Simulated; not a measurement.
# TlReF4, PBE with spin-orbit coupling: a self-consistent calculation at fixed positions

Program: an electronic-structure code (development build), plane waves with its own PAW datasets. The cell is a known structure type with other elements put in, at an estimated volume. It was generated, and needn't be a real material.

## Input

Lengths are in Å, energies in eV and positions fractional. Keys for the starting density, mixing and convergence are left out.

```yaml
crystal:
  lattice:
    - [3.656875, 0.0, 0.0]
    - [0.0, 3.656875, 0.0]
    - [0.0, 0.0, 6.434589]
  atoms:
    - { symbol: Tl, position: [0.5, 0.5, 0.5] }
    - { symbol: Re, position: [0.0, 0.0, 0.0], spin: 2, spin_axis: [1.0, 0.0, 0.0] }
    - { symbol: F, position: [0.5, 0.0, 0.0] }
    - { symbol: F, position: [0.0, 0.5, 0.0] }
    - { symbol: F, position: [0.0, 0.0, 0.2728] }
    - { symbol: F, position: [0.0, 0.0, 0.7272] }
kpoints:
  mp_grid: { grid: [5, 5, 3], shift: [0.0, 0.0, 0.5] }
magnetization:
  noncollinear: true
  spin_orbit: true
scf:
  occupations: { method: fermi_dirac }
hamiltonian:
  pseudopotentials: { kind: paw_fr }
  xc: pbe
basis:
  ecutwfc: 420
```

## Result

- Free energy: -25602.7072 eV per cell, -4267.1179 eV per atom (its zero depends on the PAW datasets)
- Energy extrapolated to zero smearing: -25602.6331 eV per cell
- Valence electrons: 56
- k-points at the start of the run: 18
- Spin: spinor wavefunctions
- Total spin moment of the cell: about (0.1, 0.0, 0.0) μB

Electrons near each atom are the smooth valence density's integral over a sphere (radii in Å: Tl 1.40, Re 1.40, F 0.96). The spheres may overlap, only waves up to 11 Å⁻¹ are summed, and the values aren't ionic charges. The spin moments are the program's own, under a smooth weight round each atom that overlaps its neighbours', so an atom can show some of a neighbour's spin and they needn't add up to the total.

| Atom | Electrons | Spin moment (x, y, z), μB |
|---|---|---|
| Tl 1 | 11.19 | 0.00, 0.00, 0.00 |
| Re 2 | 16.18 | 0.03, 0.00, 0.00 |
| F 3 | 6.98 | 0.01, 0.00, 0.00 |
| F 4 | 6.98 | 0.01, 0.00, 0.00 |
| F 5 | 6.87 | 0.01, 0.00, 0.00 |
| F 6 | 6.87 | 0.01, 0.00, 0.00 |

Long-wave Fourier components of the smooth valence density, as its integral over the cell times exp(-iG·r), in electrons:

| h k l | d, Å | Re | Im |
|---|---|---|---|
| 0 0 1 | 6.435 | 13.0 | 0.00 |
| 0 1 0 | 3.657 | 13.4 | 0.00 |
| 1 0 0 | 3.657 | 13.4 | 0.00 |
| 0 0 2 | 3.217 | 16.6 | 0.00 |
| 0 1 1 | 3.179 | 14.4 | 0.00 |
| 0 1 -1 | 3.179 | 14.4 | 0.00 |
| 1 0 1 | 3.179 | 14.4 | 0.00 |
| 1 0 -1 | 3.179 | 14.4 | 0.00 |
| 1 1 0 | 2.586 | 12.8 | 0.00 |
| 1 -1 0 | 2.586 | 12.8 | 0.00 |
| 0 1 2 | 2.416 | -8.05 | 0.00 |
| 0 1 -2 | 2.416 | -8.05 | 0.00 |
| 1 0 2 | 2.416 | -8.05 | 0.00 |
| 1 0 -2 | 2.416 | -8.05 | 0.00 |

This state isn't known to be the ground state.
